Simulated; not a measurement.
# Sn3Na3Er3, PBE: a self-consistent calculation at fixed positions

Program: an electronic-structure code (development build), plane waves with its own PAW datasets. The cell is a known structure type with other elements put in, then strained and with its atoms displaced. It was generated, and needn't be a real material.

## Input

Lengths are in Å, energies in eV and positions fractional. Keys for the starting density, mixing and convergence are left out.

```yaml
crystal:
  lattice:
    - [3.829612, 6.876355, 0.080539]
    - [-4.018964, 6.985678, 0.004972]
    - [0.036996, 0.024171, 3.840075]
  atoms:
    - { symbol: Sn, position: [0.68951, 0.280339, 0.463222] }
    - { symbol: Sn, position: [0.262441, 0.988427, 0.4946] }
    - { symbol: Sn, position: [0.007028, 0.723948, 0.467477] }
    - { symbol: Na, position: [0.362516, 0.328932, 0.439936] }
    - { symbol: Na, position: [0.696968, 0.646977, 0.49827] }
    - { symbol: Er, position: [0.42745, 0.613343, 0.94568] }
    - { symbol: Er, position: [0.544471, 0.996526, 0.031691] }
    - { symbol: Er, position: [0.036288, 0.382702, 0.934195] }
    - { symbol: Na, position: [0.990522, 0.997354, 0.025732] }
kpoints:
  mp_grid: { grid: [3, 3, 5], shift: [0.0, 0.5, 0.0] }
magnetization:
  spin_polarized: false
scf:
  occupations: { method: fermi_dirac }
  lower_state_search: "off"
hamiltonian:
  pseudopotentials: { kind: paw }
  xc: pbe
basis:
  ecutwfc: 420
```

## Result

- Free energy: -58789.1436 eV per cell, -6532.1271 eV per atom (its zero depends on the PAW datasets)
- Energy extrapolated to zero smearing: -58788.2914 eV per cell
- Valence electrons: 135
- k-points at the start of the run: 23
- Spin: not polarised

Electrons near each atom are the smooth valence density's integral over a sphere (radii in Å: Sn 1.40, Na 1.40, Er 1.40). The spheres may overlap, only waves up to 11 Å⁻¹ are summed, and the values aren't ionic charges.

| Atom | Electrons |
|---|---|
| Sn 1 | 12.38 |
| Sn 2 | 12.44 |
| Sn 3 | 12.30 |
| Na 4 | 8.76 |
| Na 5 | 8.63 |
| Er 6 | 20.07 |
| Er 7 | 20.09 |
| Er 8 | 20.02 |
| Na 9 | 8.59 |

Long-wave Fourier components of the smooth valence density, as its integral over the cell times exp(-iG·r), in electrons:

| h k l | d, Å | Re | Im |
|---|---|---|---|
| 1 1 0 | 6.929 | -6.05 | -5.97 |
| 0 1 0 | 6.910 | -2.55 | 0.49 |
| 1 0 0 | 6.747 | -10.6 | -7.14 |
| 1 2 0 | 4.030 | -7.82 | 11.1 |
| 2 1 0 | 3.933 | -13.2 | -0.59 |
| 1 -1 0 | 3.923 | -9.58 | 5.70 |
| 0 0 1 | 3.839 | 11.3 | 0.44 |
| 2 2 0 | 3.464 | 25.4 | 2.12 |
| 0 2 0 | 3.455 | 12.9 | 1.90 |
| 1 1 1 | 3.377 | 1.99 | -7.32 |
| 2 0 0 | 3.374 | 30.8 | -4.99 |
| 0 1 -1 | 3.372 | 3.38 | 11.0 |
| 1 0 1 | 3.370 | -1.18 | -1.57 |
| 0 1 1 | 3.341 | 0.42 | -11.3 |

This state isn't known to be the ground state.
